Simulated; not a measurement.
# Pt4Ga8, PBE: a self-consistent calculation at fixed positions

Program: an electronic-structure code (development build), plane waves with its own PAW datasets. The cell is disordered. It was generated, and needn't be a real material.

## Input

Lengths are in Å, energies in eV and positions fractional. Keys for the starting density, mixing and convergence are left out.

```yaml
crystal:
  lattice:
    - [6.969999, 0.723974, -1.150505]
    - [-0.450089, 5.563021, -0.445489]
    - [0.116405, -0.821109, 5.937711]
  atoms:
    - { symbol: Pt, position: [0.541795, 0.478225, 0.665251] }
    - { symbol: Pt, position: [0.78868, 0.090748, 0.50408] }
    - { symbol: Pt, position: [0.140241, 0.2891, 0.459867] }
    - { symbol: Pt, position: [0.748608, 0.282191, 0.096185] }
    - { symbol: Ga, position: [0.425762, 0.017354, 0.264653] }
    - { symbol: Ga, position: [0.149666, 0.769502, 0.424427] }
    - { symbol: Ga, position: [0.064982, 0.145568, 0.88671] }
    - { symbol: Ga, position: [0.257105, 0.729409, 0.879211] }
    - { symbol: Ga, position: [0.422449, 0.520159, 0.216986] }
    - { symbol: Ga, position: [0.900095, 0.650975, 0.671257] }
    - { symbol: Ga, position: [0.516536, 0.981288, 0.745962] }
    - { symbol: Ga, position: [0.80676, 0.764185, 0.093643] }
kpoints:
  mp_grid: { grid: [3, 4, 3], shift: [0.5, 0.5, 0.5] }
magnetization:
  spin_polarized: false
scf:
  occupations: { method: gaussian, width: 0.1163 }
  lower_state_search: "off"
hamiltonian:
  pseudopotentials: { kind: paw }
  xc: pbe
basis:
  ecutwfc: 420
```

## Result

- Free energy: -80357.6002 eV per cell, -6696.4667 eV per atom (its zero depends on the PAW datasets)
- Energy extrapolated to zero smearing: -80357.5759 eV per cell
- Valence electrons: 176
- k-points at the start of the run: 18
- Spin: not polarised

Electrons near each atom are the smooth valence density's integral over a sphere (radii in Å: Pt 1.40, Ga 1.40). The spheres may overlap, only waves up to 11 Å⁻¹ are summed, and the values aren't ionic charges.

| Atom | Electrons |
|---|---|
| Pt 1 | 16.81 |
| Pt 2 | 16.88 |
| Pt 3 | 16.79 |
| Pt 4 | 16.76 |
| Ga 5 | 11.93 |
| Ga 6 | 11.93 |
| Ga 7 | 11.79 |
| Ga 8 | 12.05 |
| Ga 9 | 11.91 |
| Ga 10 | 11.93 |
| Ga 11 | 11.89 |
| Ga 12 | 11.83 |

Long-wave Fourier components of the smooth valence density, as its integral over the cell times exp(-iG·r), in electrons:

| h k l | d, Å | Re | Im |
|---|---|---|---|
| 1 0 0 | 7.015 | -3.38 | 5.98 |
| 0 0 1 | 5.786 | -13.8 | 3.79 |
| 0 1 0 | 5.466 | 3.45 | -4.58 |
| 1 0 -1 | 4.838 | -2.95 | 5.37 |
| 0 1 -1 | 4.480 | 8.55 | 9.62 |
| 1 1 0 | 4.315 | 17.3 | 2.72 |
| 1 -1 0 | 4.308 | -6.16 | 5.07 |
| 1 0 1 | 4.165 | -8.19 | 10.9 |
| 1 1 -1 | 3.997 | 1.30 | -11.4 |
| 0 1 1 | 3.607 | -8.68 | 4.78 |
| 1 -1 1 | 3.587 | 0.05 | -3.66 |
| 2 0 0 | 3.507 | -4.46 | 1.29 |
| 1 -1 -1 | 3.337 | -4.96 | -8.13 |
| 2 0 -1 | 3.224 | -22.8 | -5.86 |

This state isn't known to be the ground state.
